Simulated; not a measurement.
# TmH2, PBE: a self-consistent calculation at fixed positions

Program: an electronic-structure code (development build), plane waves with its own PAW datasets. The cell matches entry 9009047 of the Crystallography Open Database, at 1.029 times its volume per atom.

## Input

Lengths are in Å, energies in eV and positions fractional. Keys for the starting density, mixing and convergence are left out.

```yaml
crystal:
  lattice:
    - [0.0, 2.569724, 2.569724]
    - [2.569724, 0.0, 2.569724]
    - [2.569724, 2.569724, 0.0]
  atoms:
    - { symbol: Tm, position: [0.0, 0.0, 0.0] }
    - { symbol: H, position: [0.25, 0.25, 0.25] }
    - { symbol: H, position: [0.75, 0.75, 0.75] }
kpoints:
  mp_grid: { grid: [6, 6, 6], shift: [0.0, 0.0, 0.0] }
magnetization:
  spin_polarized: false
scf:
  occupations: { method: fermi_dirac }
  lower_state_search: "off"
hamiltonian:
  pseudopotentials: { kind: paw }
  xc: pbe
basis:
  ecutwfc: 420
```

## Result

- Free energy: -12944.9223 eV per cell, -4314.9741 eV per atom (its zero depends on the PAW datasets)
- Energy extrapolated to zero smearing: -12944.7394 eV per cell
- Valence electrons: 25
- k-points at the start of the run: 16
- Spin: not polarised

Electrons near each atom are the smooth valence density's integral over a sphere (radii in Å: Tm 1.40, H 0.66). The spheres may overlap, only waves up to 11 Å⁻¹ are summed, and the values aren't ionic charges.

| Atom | Electrons |
|---|---|
| Tm 1 | 20.90 |
| H 2 | 0.69 |
| H 3 | 0.69 |

Long-wave Fourier components of the smooth valence density, as its integral over the cell times exp(-iG·r), in electrons:

| h k l | d, Å | Re | Im |
|---|---|---|---|
| 0 0 1 | 2.967 | 15.7 | 0.00 |
| 0 1 0 | 2.967 | 15.7 | 0.00 |
| 1 0 0 | 2.967 | 15.7 | 0.00 |
| 1 1 1 | 2.967 | 15.7 | 0.00 |
| 0 1 1 | 2.570 | 12.9 | 0.00 |
| 1 0 1 | 2.570 | 12.9 | 0.00 |
| 1 1 0 | 2.570 | 12.9 | 0.00 |
| 0 1 -1 | 1.817 | 11.4 | 0.00 |
| 1 0 -1 | 1.817 | 11.4 | 0.00 |
| 1 1 2 | 1.817 | 11.4 | 0.00 |
| 1 2 1 | 1.817 | 11.4 | 0.00 |
| 1 -1 0 | 1.817 | 11.4 | 0.00 |
| 2 1 1 | 1.817 | 11.4 | 0.00 |
| 0 1 2 | 1.550 | 8.55 | 0.00 |

This state isn't known to be the ground state.
